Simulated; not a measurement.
# Yb2Zn2Sn2, r2SCANh: a self-consistent calculation at fixed positions

Program: an electronic-structure code (development build), plane waves with its own PAW datasets. The cell matches entry 1527807 of the Crystallography Open Database, at 1.035 times its volume per atom.

## Input

Lengths are in Å, energies in eV and positions fractional. Keys for the starting density, mixing and convergence are left out.

```yaml
crystal:
  lattice:
    - [2.351446, 4.072822, 0.0]
    - [-2.351446, 4.072822, 0.0]
    - [0.0, 0.0, 7.562663]
  atoms:
    - { symbol: Yb, position: [0.0, 0.0, 0.25] }
    - { symbol: Yb, position: [0.0, 0.0, 0.75] }
    - { symbol: Zn, position: [0.3333, 0.3334, 0.0619] }
    - { symbol: Zn, position: [0.6666, 0.6667, 0.5619] }
    - { symbol: Sn, position: [0.3333, 0.3334, 0.4778] }
    - { symbol: Sn, position: [0.6666, 0.6667, 0.9778] }
kpoints:
  mp_grid: { grid: [3, 3, 1], shift: [0, 0, 0] }
magnetization:
  spin_polarized: false
scf:
  occupations: { method: fermi_dirac }
hamiltonian:
  pseudopotentials: { kind: paw }
  xc: r2scanh
basis:
  ecutwfc: 500
```

## Result

The hybrid ran on the mesh above. Its free energy and density were then corrected to a 5×5×3 mesh, by adding the change that an r2SCAN run showed between the two meshes.

- Free energy: -46338.1244 eV per cell, -7723.0207 eV per atom (its zero depends on the PAW datasets)
- Valence electrons: 100
- k-points at the start of the run: 4
- Spin: not polarised

Electrons near each atom are the smooth valence density's integral over a sphere (radii in Å: Yb 1.40, Zn 1.40, Sn 1.40). The spheres may overlap, only waves up to 11 Å⁻¹ are summed, and the values aren't ionic charges.

| Atom | Electrons |
|---|---|
| Yb 1 | 22.09 |
| Yb 2 | 22.09 |
| Zn 3 | 11.23 |
| Zn 4 | 11.23 |
| Sn 5 | 12.35 |
| Sn 6 | 12.35 |

Long-wave Fourier components of the smooth valence density, as its integral over the cell times exp(-iG·r), in electrons:

| h k l | d, Å | Re | Im |
|---|---|---|---|
| 0 1 0 | 4.073 | 18.2 | 0.01 |
| 1 0 0 | 4.073 | 18.2 | -0.01 |
| 1 1 0 | 4.073 | 18.2 | 0.00 |
| 0 0 2 | 3.781 | -4.86 | -7.95 |
| 0 1 1 | 3.586 | -8.40 | 1.35 |
| 0 1 -1 | 3.586 | 8.40 | 1.34 |
| 1 0 1 | 3.586 | -8.40 | 1.34 |
| 1 0 -1 | 3.586 | 8.40 | 1.35 |
| 1 1 1 | 3.586 | 8.40 | -1.35 |
| 1 1 -1 | 3.586 | -8.40 | -1.35 |
| 0 1 2 | 2.771 | -44.5 | 3.56 |
| 0 1 -2 | 2.771 | -44.5 | -3.56 |
| 1 0 2 | 2.771 | -44.5 | 3.56 |
| 1 0 -2 | 2.771 | -44.5 | -3.56 |

This state isn't known to be the ground state.
